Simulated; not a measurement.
# Pt5Mg5, r2SCAN: a self-consistent calculation at fixed positions

Program: an electronic-structure code (development build), plane waves with its own PAW datasets. The cell is a slab in vacuum. It was generated, and needn't be a real material.

## Input

Lengths are in Å, energies in eV and positions fractional. Keys for the starting density, mixing and convergence are left out.

```yaml
crystal:
  lattice:
    - [4.360004, 0.0, 0.0]
    - [0.024743, 2.908163, 0.0]
    - [0.0, 0.0, 25.60856649]
  atoms:
    - { symbol: Pt, position: [0.736588, 0.987331, 0.33567549] }
    - { symbol: Pt, position: [0.259285, 0.903088, 0.41941476] }
    - { symbol: Pt, position: [0.726804, 0.949465, 0.49531254] }
    - { symbol: Pt, position: [0.231568, 0.910713, 0.58193455] }
    - { symbol: Pt, position: [0.695455, 0.841927, 0.66088407] }
    - { symbol: Mg, position: [0.256831, 0.496646, 0.33192018] }
    - { symbol: Mg, position: [0.763717, 0.524619, 0.40963602] }
    - { symbol: Mg, position: [0.240937, 0.347681, 0.49492651] }
    - { symbol: Mg, position: [0.692869, 0.413642, 0.58495606] }
    - { symbol: Mg, position: [0.179469, 0.402969, 0.66807982] }
kpoints:
  mp_grid: { grid: [4, 6, 1], shift: [0.0, 0.5, 0.0] }
magnetization:
  spin_polarized: false
scf:
  occupations: { method: fermi_dirac }
  lower_state_search: "off"
hamiltonian:
  pseudopotentials: { kind: paw }
  xc: r2scan
efield:
  axis: 3
  dipole_correction: true
basis:
  ecutwfc: 500
```

## Result

- Free energy: -72320.2682 eV per cell, -7232.0268 eV per atom (its zero depends on the PAW datasets)
- Energy extrapolated to zero smearing: -72320.2285 eV per cell
- Valence electrons: 140
- k-points at the start of the run: 12
- Spin: not polarised

Electrons near each atom are the smooth valence density's integral over a sphere (radii in Å: Pt 1.40, Mg 1.40). The spheres may overlap, only waves up to 11 Å⁻¹ are summed, and the values aren't ionic charges.

| Atom | Electrons |
|---|---|
| Pt 1 | 17.23 |
| Pt 2 | 17.36 |
| Pt 3 | 17.25 |
| Pt 4 | 17.25 |
| Pt 5 | 17.23 |
| Mg 6 | 9.39 |
| Mg 7 | 10.01 |
| Mg 8 | 9.94 |
| Mg 9 | 9.88 |
| Mg 10 | 9.39 |

Long-wave Fourier components of the smooth valence density, as its integral over the cell times exp(-iG·r), in electrons:

| h k l | d, Å | Re | Im |
|---|---|---|---|
| 0 0 1 | 25.609 | -104 | -1.20 |
| 0 0 2 | 12.804 | 28.3 | 1.45 |
| 0 0 3 | 8.536 | 26.5 | -1.20 |
| 0 0 4 | 6.402 | -27.7 | 1.75 |
| 0 0 5 | 5.122 | -3.21 | -3.39 |
| 1 0 0 | 4.360 | -5.77 | 5.50 |
| 1 0 1 | 4.298 | 5.15 | -1.63 |
| 1 0 -1 | 4.298 | 3.50 | -1.14 |
| 0 0 6 | 4.268 | 21.8 | 4.87 |
| 1 0 2 | 4.127 | -2.01 | -5.25 |
| 1 0 -2 | 4.127 | -0.47 | -7.01 |
| 1 0 3 | 3.883 | -1.02 | 6.26 |
| 1 0 -3 | 3.883 | -1.06 | 9.41 |
| 0 0 7 | 3.658 | -8.87 | -4.90 |

This state isn't known to be the ground state.
